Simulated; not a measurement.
# Gd2O4Rb2, PBE: a self-consistent calculation at fixed positions

Program: an electronic-structure code (development build), plane waves with its own PAW datasets. The cell is strained, with displaced atoms. It was generated, and needn't be a real material.

## Input

Lengths are in Å, energies in eV and positions fractional. Keys for the starting density, mixing and convergence are left out.

```yaml
crystal:
  lattice:
    - [5.415664, 3.148722, 0.052506]
    - [-1.783085, 3.110381, -0.0046]
    - [1.857746, 1.070128, 6.571837]
  atoms:
    - { symbol: Gd, position: [0.965149, 0.522799, 0.582758], spin: 7.0 }
    - { symbol: Gd, position: [0.493551, 0.959355, 0.533577], spin: -7.0 }
    - { symbol: O, position: [0.257333, 0.428595, 0.68351] }
    - { symbol: O, position: [0.785565, 0.005163, 0.695242] }
    - { symbol: O, position: [0.245918, 0.974143, 0.35056] }
    - { symbol: O, position: [0.726462, 0.522925, 0.359267] }
    - { symbol: Rb, position: [0.988553, 0.030765, 0.008208] }
    - { symbol: Rb, position: [0.468717, 0.628298, 0.01853] }
kpoints:
  mp_grid: { grid: [3, 5, 3], shift: [0.5, 0.0, 0.0] }
magnetization:
  spin_polarized: true
scf:
  occupations: { method: fermi_dirac }
hamiltonian:
  pseudopotentials: { kind: paw }
  xc: pbe
basis:
  ecutwfc: 420
```

## Result

- Free energy: -27478.2080 eV per cell, -3434.7760 eV per atom (its zero depends on the PAW datasets)
- Energy extrapolated to zero smearing: -27478.2080 eV per cell
- Valence electrons: 78
- k-points at the start of the run: 23
- Spin: collinear
- Total spin moment of the cell: about 0.0 μB

Electrons near each atom are the smooth valence density's integral over a sphere (radii in Å: Gd 1.40, O 0.95, Rb 1.40). The spheres may overlap, only waves up to 11 Å⁻¹ are summed, and the values aren't ionic charges. The spin moments are the program's own, from other spheres that don't overlap.

| Atom | Electrons | Spin moment, μB |
|---|---|---|
| Gd 1 | 16.02 | 6.66 |
| Gd 2 | 15.87 | -6.73 |
| O 3 | 5.69 | 0.00 |
| O 4 | 5.76 | 0.00 |
| O 5 | 5.58 | 0.01 |
| O 6 | 5.62 | 0.00 |
| Rb 7 | 7.51 | 0.00 |
| Rb 8 | 7.52 | 0.00 |

Long-wave Fourier components of the smooth valence density, as its integral over the cell times exp(-iG·r), in electrons:

| h k l | d, Å | Re | Im |
|---|---|---|---|
| 0 0 1 | 6.554 | -25.7 | 11.2 |
| 1 0 0 | 5.939 | 0.09 | 1.53 |
| 1 0 1 | 5.323 | 0.30 | 3.16 |
| 1 0 -1 | 3.835 | 3.44 | -7.43 |
| 0 1 0 | 3.585 | 1.69 | 6.61 |
| 1 0 2 | 3.356 | -4.09 | -5.08 |
| 0 0 2 | 3.277 | 15.4 | -13.1 |
| 0 1 -1 | 3.149 | -1.46 | 0.90 |
| 0 1 1 | 3.142 | 2.87 | -4.32 |
| 2 0 1 | 3.101 | -7.38 | 2.99 |
| 1 1 0 | 3.078 | -12.8 | -7.33 |
| 1 -1 0 | 3.060 | -9.99 | 2.88 |
| 1 1 1 | 2.979 | 11.6 | -5.94 |
| 2 0 0 | 2.970 | 10.0 | 8.22 |

This state isn't known to be the ground state.
